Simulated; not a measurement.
# Sr12O11, PBE: a self-consistent calculation at fixed positions

Program: an electronic-structure code (development build), plane waves with its own PAW datasets. The cell is a crystal's, with a point defect. It was generated, and needn't be a real material.

## Input

Lengths are in Å, energies in eV and positions fractional. Keys for the starting density, mixing and convergence are left out.

```yaml
crystal:
  lattice:
    - [0.0, 5.19739226, 5.19739226]
    - [5.19739226, 0.0, 5.19739226]
    - [7.79608838, 7.79608838, 0.0]
  atoms:
    - { symbol: Sr, position: [0.0, 0.0, 0.0] }
    - { symbol: Sr, position: [0.0, 0.0, 0.333333333] }
    - { symbol: Sr, position: [0.004896432, 0.004896432, 0.663402379], spin: 0.1667 }
    - { symbol: Sr, position: [0.004896432, 0.495103568, 0.003264288], spin: 0.1667 }
    - { symbol: Sr, position: [0.0, 0.5, 0.333333333] }
    - { symbol: Sr, position: [0.004896432, 0.495103568, 0.663402379], spin: 0.1667 }
    - { symbol: Sr, position: [0.495103568, 0.004896432, 0.003264288], spin: 0.1667 }
    - { symbol: Sr, position: [0.5, 0.0, 0.333333333] }
    - { symbol: Sr, position: [0.495103568, 0.004896432, 0.663402379], spin: 0.1667 }
    - { symbol: Sr, position: [0.495103568, 0.495103568, 0.003264288], spin: 0.1667 }
    - { symbol: Sr, position: [0.5, 0.5, 0.333333333] }
    - { symbol: Sr, position: [0.5, 0.5, 0.666666667] }
    - { symbol: O, position: [0.25, 0.25, 0.166666667] }
    - { symbol: O, position: [0.25, 0.25, 0.5] }
    - { symbol: O, position: [0.25, 0.25, 0.833333333] }
    - { symbol: O, position: [0.25, 0.75, 0.166666667] }
    - { symbol: O, position: [0.25, 0.75, 0.5] }
    - { symbol: O, position: [0.25, 0.75, 0.833333333] }
    - { symbol: O, position: [0.75, 0.25, 0.166666667] }
    - { symbol: O, position: [0.75, 0.25, 0.5] }
    - { symbol: O, position: [0.75, 0.25, 0.833333333] }
    - { symbol: O, position: [0.75, 0.75, 0.166666667] }
    - { symbol: O, position: [0.75, 0.75, 0.5] }
kpoints:
  mp_grid: { grid: [3, 3, 2], shift: [0.5, 0.5, 0.5] }
magnetization:
  spin_polarized: true
scf:
  occupations: { method: fermi_dirac, width: 0.054 }
hamiltonian:
  pseudopotentials: { kind: paw }
  xc: pbe
basis:
  ecutwfc: 420
total_charge: 1
```

## Result

- Free energy: -48814.4123 eV per cell, -2122.3658 eV per atom (its zero depends on the PAW datasets)
- Energy extrapolated to zero smearing: -48814.4123 eV per cell
- Valence electrons: 185
- k-points at the start of the run: 6
- Spin: collinear
- Total spin moment of the cell: about 1.0 μB

Electrons near each atom are the smooth valence density's integral over a sphere (radii in Å: Sr 1.40, O 0.95). The spheres may overlap, only waves up to 11 Å⁻¹ are summed, and the values aren't ionic charges. The spin moments are the program's own, from other spheres that don't overlap.

| Atom | Electrons | Spin moment, μB |
|---|---|---|
| Sr 1 | 8.12 | 0.00 |
| Sr 2 | 8.12 | 0.00 |
| Sr 3 | 8.11 | 0.02 |
| Sr 4 | 8.11 | 0.02 |
| Sr 5 | 8.12 | 0.00 |
| Sr 6 | 8.11 | 0.02 |
| Sr 7 | 8.11 | 0.02 |
| Sr 8 | 8.12 | 0.00 |
| Sr 9 | 8.11 | 0.02 |
| Sr 10 | 8.11 | 0.02 |
| Sr 11 | 8.12 | 0.00 |
| Sr 12 | 8.12 | 0.00 |
| O 13 | 5.62 | 0.02 |
| O 14 | 5.62 | 0.02 |
| O 15 | 5.60 | 0.01 |
| O 16 | 5.60 | 0.00 |
| O 17 | 5.60 | 0.00 |
| O 18 | 5.60 | 0.01 |
| O 19 | 5.60 | 0.00 |
| O 20 | 5.60 | 0.00 |
| O 21 | 5.60 | 0.01 |
| O 22 | 5.60 | 0.00 |
| O 23 | 5.60 | 0.00 |

Long-wave Fourier components of the smooth valence density, as its integral over the cell times exp(-iG·r), in electrons:

| h k l | d, Å | Re | Im |
|---|---|---|---|
| 0 0 1 | 9.002 | -3.48 | -6.03 |
| 1 1 1 | 6.365 | 3.49 | 6.04 |
| 0 1 0 | 6.001 | 0.00 | -7.22 |
| 1 0 0 | 6.001 | 0.00 | -7.22 |
| 0 1 1 | 6.001 | 5.55 | -3.21 |
| 1 0 1 | 6.001 | 5.55 | -3.21 |
| 1 1 0 | 5.197 | 5.77 | 0.00 |
| 1 1 2 | 5.197 | -3.47 | 6.02 |
| 0 0 2 | 4.501 | 3.45 | -5.98 |
| 0 1 -1 | 4.367 | -5.33 | -3.08 |
| 1 0 -1 | 4.367 | -5.33 | -3.08 |
| 0 1 2 | 4.367 | 4.49 | 2.59 |
| 1 0 2 | 4.367 | 4.49 | 2.59 |
| 1 -1 0 | 3.675 | -5.06 | 0.00 |

This state isn't known to be the ground state.
